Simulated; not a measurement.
# Ca2Cl2F2, PBE: a self-consistent calculation at fixed positions

Program: an electronic-structure code (development build), plane waves with its own PAW datasets. The cell is strained, with displaced atoms. It was generated, and needn't be a real material.

## Input

Lengths are in Å, energies in eV and positions fractional. Keys for the starting density, mixing and convergence are left out.

```yaml
crystal:
  lattice:
    - [3.900521, -0.001392, -0.004082]
    - [-0.001392, 3.919578, -0.010353]
    - [-0.007147, -0.018126, 6.822658]
  atoms:
    - { symbol: Ca, position: [0.261195, 0.244533, 0.211125] }
    - { symbol: Ca, position: [0.745782, 0.775408, 0.803765] }
    - { symbol: Cl, position: [0.280887, 0.276274, 0.629904] }
    - { symbol: Cl, position: [0.770866, 0.742124, 0.357693] }
    - { symbol: F, position: [0.802222, 0.248314, 0.991375] }
    - { symbol: F, position: [0.301483, 0.722811, 0.004919] }
kpoints:
  mp_grid: { grid: [5, 5, 3], shift: [0.0, 0.0, 0.0] }
magnetization:
  spin_polarized: false
scf:
  occupations: { method: fermi_dirac }
  lower_state_search: "off"
hamiltonian:
  pseudopotentials: { kind: paw }
  xc: pbe
basis:
  ecutwfc: 420
```

## Result

- Free energy: -7422.6579 eV per cell, -1237.1096 eV per atom (its zero depends on the PAW datasets)
- Energy extrapolated to zero smearing: -7422.6579 eV per cell
- Valence electrons: 48
- k-points at the start of the run: 38
- Spin: not polarised

Electrons near each atom are the smooth valence density's integral over a sphere (radii in Å: Ca 1.40, Cl 1.28, F 0.96). The spheres may overlap, only waves up to 11 Å⁻¹ are summed, and the values aren't ionic charges.

| Atom | Electrons |
|---|---|
| Ca 1 | 8.40 |
| Ca 2 | 8.44 |
| Cl 3 | 6.27 |
| Cl 4 | 6.27 |
| F 5 | 6.73 |
| F 6 | 6.73 |

Long-wave Fourier components of the smooth valence density, as its integral over the cell times exp(-iG·r), in electrons:

| h k l | d, Å | Re | Im |
|---|---|---|---|
| 0 0 1 | 6.823 | 10.3 | -0.39 |
| 0 1 0 | 3.920 | -0.70 | -0.12 |
| 1 0 0 | 3.901 | -0.93 | 0.06 |
| 0 0 2 | 3.411 | 0.30 | 1.15 |
| 0 1 -1 | 3.406 | 5.00 | 0.26 |
| 0 1 1 | 3.391 | -4.92 | 1.08 |
| 1 0 -1 | 3.389 | 6.12 | 1.36 |
| 1 0 1 | 3.383 | -5.96 | 0.17 |
| 1 -1 0 | 2.766 | 6.95 | 4.05 |
| 1 1 0 | 2.764 | -6.23 | -0.22 |
| 0 1 -2 | 2.580 | 8.38 | -0.73 |
| 1 0 -2 | 2.571 | 11.9 | -1.20 |
| 0 1 2 | 2.567 | -11.3 | 0.84 |
| 1 1 -1 | 2.566 | 11.3 | -3.42 |

This state isn't known to be the ground state.
